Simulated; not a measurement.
# O4Ni2Sr2, PBE: a self-consistent calculation at fixed positions

Program: an electronic-structure code (development build), plane waves with its own PAW datasets. The cell is a known structure type with other elements put in, at an estimated volume. It was generated, and needn't be a real material.

## Input

Lengths are in Å, energies in eV and positions fractional. Keys for the starting density, mixing and convergence are left out.

```yaml
crystal:
  lattice:
    - [3.569646, 0.0, 0.0]
    - [1.784823, -8.154123, 0.0]
    - [0.0, 0.0, -3.88144]
  atoms:
    - { symbol: O, position: [0.942, 0.116, 0.75] }
    - { symbol: O, position: [0.058, 0.884, 0.25] }
    - { symbol: O, position: [0.181, 0.638, 0.75] }
    - { symbol: O, position: [0.819, 0.362, 0.25] }
    - { symbol: Ni, position: [0.062, 0.876, 0.75] }
    - { symbol: Ni, position: [0.938, 0.124, 0.25] }
    - { symbol: Sr, position: [0.32, 0.36, 0.75] }
    - { symbol: Sr, position: [0.68, 0.64, 0.25] }
kpoints:
  mp_grid: { grid: [5, 3, 5], shift: [0.5, 0.5, 0.5] }
magnetization:
  spin_polarized: false
scf:
  occupations: { method: fermi_dirac, width: 0.0583 }
  lower_state_search: "off"
hamiltonian:
  pseudopotentials: { kind: paw }
  xc: pbe
basis:
  ecutwfc: 420
```

## Result

- Free energy: -21041.2753 eV per cell, -2630.1594 eV per atom (its zero depends on the PAW datasets)
- Energy extrapolated to zero smearing: -21041.2323 eV per cell
- Valence electrons: 80
- k-points at the start of the run: 24
- Spin: not polarised

Electrons near each atom are the smooth valence density's integral over a sphere (radii in Å: O 0.95, Ni 1.38, Sr 1.40). The spheres may overlap, only waves up to 11 Å⁻¹ are summed, and the values aren't ionic charges.

| Atom | Electrons |
|---|---|
| O 1 | 5.63 |
| O 2 | 5.63 |
| O 3 | 5.67 |
| O 4 | 5.67 |
| Ni 5 | 18.00 |
| Ni 6 | 18.00 |
| Sr 7 | 8.19 |
| Sr 8 | 8.19 |

Long-wave Fourier components of the smooth valence density, as its integral over the cell times exp(-iG·r), in electrons:

| h k l | d, Å | Re | Im |
|---|---|---|---|
| 0 1 0 | 8.154 | 14.4 | 0.00 |
| 0 2 0 | 4.077 | -2.53 | 0.00 |
| 0 1 1 | 3.505 | -12.8 | 0.00 |
| 0 1 -1 | 3.505 | 12.8 | 0.00 |
| 1 0 0 | 3.487 | 35.0 | 0.00 |
| 1 1 0 | 3.487 | 35.0 | 0.00 |
| 1 2 0 | 2.984 | 14.8 | 0.00 |
| 1 -1 0 | 2.984 | 14.8 | 0.00 |
| 0 2 1 | 2.811 | -17.6 | 0.00 |
| 0 2 -1 | 2.811 | 17.6 | 0.00 |
| 0 3 0 | 2.718 | -8.25 | 0.00 |
| 1 0 1 | 2.594 | 21.1 | 0.00 |
| 1 0 -1 | 2.594 | -21.1 | 0.00 |
| 1 1 1 | 2.594 | -21.1 | 0.00 |

This state isn't known to be the ground state.
